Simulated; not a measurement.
# Ca2F2O6Sr, PBE: a self-consistent calculation at fixed positions

Program: an electronic-structure code (development build), plane waves with its own PAW datasets. The cell is a crystal's, with a point defect. It was generated, and needn't be a real material.

## Input

Lengths are in Å, energies in eV and positions fractional. Keys for the starting density, mixing and convergence are left out.

```yaml
crystal:
  lattice:
    - [4.580077, -0.008219, -0.019199]
    - [-1.644861, 5.473484, 0.016884]
    - [-0.035075, -0.026742, 7.118757]
  atoms:
    - { symbol: Ca, position: [0.966749, 0.005001, 0.807406] }
    - { symbol: Ca, position: [0.911991, 0.017367, 0.327314] }
    - { symbol: F, position: [0.534059, 0.288215, 0.0427] }
    - { symbol: F, position: [0.655065, 0.38206, 0.554902] }
    - { symbol: O, position: [0.93451, 0.262797, 0.06981] }
    - { symbol: O, position: [0.959856, 0.279829, 0.547483] }
    - { symbol: O, position: [0.763361, 0.596914, 0.363192] }
    - { symbol: O, position: [0.443641, 0.10187, 0.83425] }
    - { symbol: O, position: [0.402107, 0.08711, 0.256524] }
    - { symbol: O, position: [0.744516, 0.62546, 0.748872] }
    - { symbol: Sr, position: [0.301428, 0.584023, 0.141059] }
kpoints:
  mp_grid: { grid: [4, 4, 3], shift: [0.0, 0.5, 0.0] }
magnetization:
  spin_polarized: false
scf:
  occupations: { method: fermi_dirac }
  lower_state_search: "off"
hamiltonian:
  pseudopotentials: { kind: paw }
  xc: pbe
basis:
  ecutwfc: 420
```

## Result

- Free energy: -12184.4253 eV per cell, -1107.6750 eV per atom (its zero depends on the PAW datasets)
- Energy extrapolated to zero smearing: -12184.2154 eV per cell
- Valence electrons: 80
- k-points at the start of the run: 24
- Spin: not polarised

Electrons near each atom are the smooth valence density's integral over a sphere (radii in Å: Ca 1.40, F 0.96, O 0.95, Sr 1.40). The spheres may overlap, only waves up to 11 Å⁻¹ are summed, and the values aren't ionic charges.

| Atom | Electrons |
|---|---|
| Ca 1 | 8.72 |
| Ca 2 | 8.77 |
| F 3 | 6.50 |
| F 4 | 6.42 |
| O 5 | 5.52 |
| O 6 | 5.42 |
| O 7 | 5.40 |
| O 8 | 5.39 |
| O 9 | 5.42 |
| O 10 | 5.34 |
| Sr 11 | 8.16 |

Long-wave Fourier components of the smooth valence density, as its integral over the cell times exp(-iG·r), in electrons:

| h k l | d, Å | Re | Im |
|---|---|---|---|
| 0 0 1 | 7.119 | 3.03 | -5.65 |
| 0 1 0 | 5.471 | 2.36 | -18.1 |
| 1 0 0 | 4.384 | 2.72 | 14.5 |
| 0 1 -1 | 4.342 | 4.20 | -5.15 |
| 0 1 1 | 4.334 | 3.35 | -0.85 |
| 1 -1 0 | 4.039 | 7.13 | -7.48 |
| 1 0 -1 | 3.748 | -0.93 | -13.3 |
| 1 0 1 | 3.717 | -12.7 | -9.37 |
| 0 0 2 | 3.559 | -6.35 | 0.62 |
| 1 -1 -1 | 3.524 | -9.27 | -1.19 |
| 1 -1 1 | 3.502 | 3.23 | 6.12 |
| 1 1 0 | 3.021 | 8.80 | -4.28 |
| 0 1 -2 | 2.986 | -5.71 | -29.5 |
| 0 1 2 | 2.981 | -21.1 | 2.60 |

This state isn't known to be the ground state.
